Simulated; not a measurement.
# K4O6Pb4, LDA: a self-consistent calculation at fixed positions

Program: an electronic-structure code (development build), plane waves with its own PAW datasets. The cell matches entry 1527769 of the Crystallography Open Database, at 0.970 times its volume per atom.

## Input

Lengths are in Å, energies in eV and positions fractional. Keys for the starting density, mixing and convergence are left out.

```yaml
crystal:
  lattice:
    - [-4.167497, 4.167497, 4.167497]
    - [4.167497, -4.167497, 4.167497]
    - [4.167497, 4.167497, -4.167497]
  atoms:
    - { symbol: K, position: [0.0464, 0.0464, 0.0464] }
    - { symbol: K, position: [0.5, 0.0, 0.4536] }
    - { symbol: K, position: [0.4536, 0.5, 0.0] }
    - { symbol: K, position: [0.0, 0.4536, 0.5] }
    - { symbol: O, position: [0.25, 0.5387, 0.2887] }
    - { symbol: O, position: [0.75, 0.9613, 0.2113] }
    - { symbol: O, position: [0.2887, 0.25, 0.5387] }
    - { symbol: O, position: [0.2113, 0.75, 0.9613] }
    - { symbol: O, position: [0.5387, 0.2887, 0.25] }
    - { symbol: O, position: [0.9613, 0.2113, 0.75] }
    - { symbol: Pb, position: [0.5124, 0.5124, 0.5124] }
    - { symbol: Pb, position: [0.5, 0.0, 0.9876] }
    - { symbol: Pb, position: [0.9876, 0.5, 0.0] }
    - { symbol: Pb, position: [0.0, 0.9876, 0.5] }
kpoints:
  mp_grid: { grid: [3, 3, 3], shift: [0.0, 0.0, 0.0] }
magnetization:
  spin_polarized: false
scf:
  occupations: { method: gaussian, width: 0.1008 }
  lower_state_search: "off"
hamiltonian:
  pseudopotentials: { kind: paw }
  xc: lda
basis:
  ecutwfc: 420
```

## Result

- Free energy: -55728.9361 eV per cell, -3980.6383 eV per atom (its zero depends on the PAW datasets)
- Energy extrapolated to zero smearing: -55728.9361 eV per cell
- Valence electrons: 128
- k-points at the start of the run: 4
- Spin: not polarised

Electrons near each atom are the smooth valence density's integral over a sphere (radii in Å: K 1.40, O 0.95, Pb 1.40). The spheres may overlap, only waves up to 11 Å⁻¹ are summed, and the values aren't ionic charges.

| Atom | Electrons |
|---|---|
| K 1 | 7.88 |
| K 2 | 7.88 |
| K 3 | 7.88 |
| K 4 | 7.88 |
| O 5 | 5.61 |
| O 6 | 5.61 |
| O 7 | 5.61 |
| O 8 | 5.61 |
| O 9 | 5.61 |
| O 10 | 5.61 |
| Pb 11 | 12.18 |
| Pb 12 | 12.18 |
| Pb 13 | 12.18 |
| Pb 14 | 12.18 |

Long-wave Fourier components of the smooth valence density, as its integral over the cell times exp(-iG·r), in electrons:

| h k l | d, Å | Re | Im |
|---|---|---|---|
| 0 0 1 | 5.894 | 0.00 | -10.8 |
| 0 1 0 | 5.894 | 0.00 | -10.8 |
| 0 1 -1 | 5.894 | 0.00 | 10.8 |
| 1 0 0 | 5.894 | 0.00 | -10.8 |
| 1 0 -1 | 5.894 | 0.00 | -10.8 |
| 1 -1 0 | 5.894 | 0.00 | 10.8 |
| 1 1 -1 | 4.168 | -23.6 | 0.00 |
| 1 -1 1 | 4.168 | -23.6 | 0.00 |
| 1 -1 -1 | 4.168 | -23.6 | 0.00 |
| 0 1 1 | 3.403 | 3.45 | 7.35 |
| 0 1 -2 | 3.403 | 3.45 | 7.35 |
| 0 2 -1 | 3.403 | -3.45 | 7.35 |
| 1 0 1 | 3.403 | 3.45 | 7.35 |
| 1 0 -2 | 3.403 | -3.45 | -7.35 |

This state isn't known to be the ground state.
